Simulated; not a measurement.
# NErAs, PBE +U: a self-consistent calculation at fixed positions

Program: an electronic-structure code (development build), plane waves with its own PAW datasets. The cell is a known structure type with other elements put in, then strained and with its atoms displaced. It was generated, and needn't be a real material.

## Input

Lengths are in Å, energies in eV and positions fractional. Keys for the starting density, mixing and convergence are left out.

```yaml
crystal:
  lattice:
    - [0.004093, 3.093137, 3.135849]
    - [3.127991, 0.002192, 3.13775]
    - [3.108975, 3.076022, 0.021208]
  atoms:
    - { symbol: "N", position: [0.248357, 0.244629, 0.259531], spin: 0.0 }
    - { symbol: Er, position: [0.997339, 0.006725, 0.972801], spin: 3.0 }
    - { symbol: As, position: [0.4998, 0.509436, 0.479077], spin: 0.0 }
kpoints:
  mp_grid: { grid: [5, 5, 5], shift: [0.5, 0.0, 0.0] }
magnetization:
  spin_polarized: true
scf:
  occupations: { method: fermi_dirac, width: 0.0159 }
hamiltonian:
  pseudopotentials: { kind: paw }
  xc: pbe
  hubbard:
    projectors: all-electron-ortho-atomic
    sites: [{ species: Er, l: f, u_eff: 5.9 }]
basis:
  ecutwfc: 420
```

## Result

- Free energy: -17326.3317 eV per cell, -5775.4439 eV per atom (its zero depends on the PAW datasets)
- Energy extrapolated to zero smearing: -17326.3305 eV per cell
- Valence electrons: 42
- k-points at the start of the run: 63
- Spin: collinear
- Total spin moment of the cell: about 2.7 μB

Electrons near each atom are the smooth valence density's integral over a sphere (radii in Å: N 1.02, Er 1.40, As 1.40). The spheres may overlap, only waves up to 11 Å⁻¹ are summed, and the values aren't ionic charges. The spin moments are the program's own, from other spheres that don't overlap.

| Atom | Electrons | Spin moment, μB |
|---|---|---|
| N 1 | 4.47 | -0.11 |
| Er 2 | 19.71 | 2.93 |
| As 3 | 13.86 | -0.07 |

Eigenvalues of the Hubbard occupation matrices (spin up; spin down):

- Er 2 4f: 1.00 1.00 1.00 1.00 1.00 1.00 1.00; 0.02 0.02 0.04 1.00 1.00 1.00 1.00

Long-wave Fourier components of the smooth valence density, as its integral over the cell times exp(-iG·r), in electrons:

| h k l | d, Å | Re | Im |
|---|---|---|---|
| 1 1 1 | 3.600 | 4.68 | 5.35 |
| 0 1 0 | 3.596 | 4.89 | -3.86 |
| 1 0 0 | 3.594 | 4.80 | -3.59 |
| 0 0 1 | 3.567 | 4.39 | -2.57 |
| 1 1 0 | 3.126 | 21.5 | -1.14 |
| 0 1 1 | 3.116 | 21.3 | 2.73 |
| 1 0 1 | 3.083 | 21.0 | 4.27 |
| 1 2 1 | 2.215 | 21.5 | 1.31 |
| 2 1 1 | 2.202 | 21.2 | 2.37 |
| 1 0 -1 | 2.199 | 21.0 | -2.55 |
| 1 -1 0 | 2.197 | 21.3 | 1.07 |
| 0 1 -1 | 2.188 | 20.7 | -3.59 |
| 1 1 2 | 2.187 | 20.4 | 4.84 |
| 2 2 1 | 1.888 | 2.71 | -0.71 |

This state isn't known to be the ground state. An open f shell has many self-consistent states, and a run often ends in a higher one.
